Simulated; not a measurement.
# PdSe2, a composed functional: a self-consistent calculation at fixed positions

Program: an electronic-structure code (development build), plane waves with its own PAW datasets. The cell is a known structure type with other elements put in, at an estimated volume. It was generated, and needn't be a real material.

## Input

Lengths are in Å, energies in eV and positions fractional. Keys for the starting density, mixing and convergence are left out.

```yaml
crystal:
  lattice:
    - [3.70538811, 0.0, 0.0]
    - [-1.85269356, 3.20896093, 0.0]
    - [0.0, 0.0, 5.25892168]
  atoms:
    - { symbol: Pd, position: [0.0, 0.0, 0.0] }
    - { symbol: Se, position: [0.33333, 0.66667, 0.2492] }
    - { symbol: Se, position: [0.66667, 0.33333, 0.7508] }
kpoints:
  mp_grid: { grid: [6, 6, 4], shift: [0.0, 0.0, 0.5] }
magnetization:
  spin_polarized: false
scf:
  occupations: { method: fermi_dirac }
  lower_state_search: "off"
hamiltonian:
  pseudopotentials: { kind: paw }
  xc: { exchange: b88, correlation: lda }
basis:
  ecutwfc: 420
```

## Result

- Free energy: -18079.8486 eV per cell, -6026.6162 eV per atom (its zero depends on the PAW datasets)
- Energy extrapolated to zero smearing: -18079.8329 eV per cell
- Valence electrons: 50
- k-points at the start of the run: 20
- Spin: not polarised

Electrons near each atom are the smooth valence density's integral over a sphere (radii in Å: Pd 1.40, Se 1.40). The spheres may overlap, only waves up to 11 Å⁻¹ are summed, and the values aren't ionic charges.

| Atom | Electrons |
|---|---|
| Pd 1 | 17.48 |
| Se 2 | 15.05 |
| Se 3 | 15.05 |

Long-wave Fourier components of the smooth valence density, as the integral over the cell of the density times exp(-iG·r), in electrons:

| h k l | d, Å | Re | Im |
|---|---|---|---|
| 0 0 1 | 5.259 | 15.5 | 0.00 |
| 1 0 0 | 3.209 | 0.90 | 0.00 |
| 1 -1 0 | 3.209 | 0.90 | 0.00 |
| 0 1 0 | 3.209 | 0.90 | 0.00 |
| 0 1 1 | 2.739 | 28.4 | 0.00 |
| 0 1 -1 | 2.739 | -7.01 | 0.00 |
| 1 0 1 | 2.739 | -7.01 | 0.00 |
| 1 0 -1 | 2.739 | 28.4 | 0.00 |
| 1 -1 1 | 2.739 | 28.4 | 0.00 |
| 1 -1 -1 | 2.739 | -7.01 | 0.00 |
| 0 0 2 | 2.630 | -9.48 | 0.00 |
| 0 1 2 | 2.034 | 15.6 | 0.00 |
| 0 1 -2 | 2.034 | 15.4 | 0.00 |
| 1 0 2 | 2.034 | 15.4 | 0.00 |

This state isn't known to be the ground state.
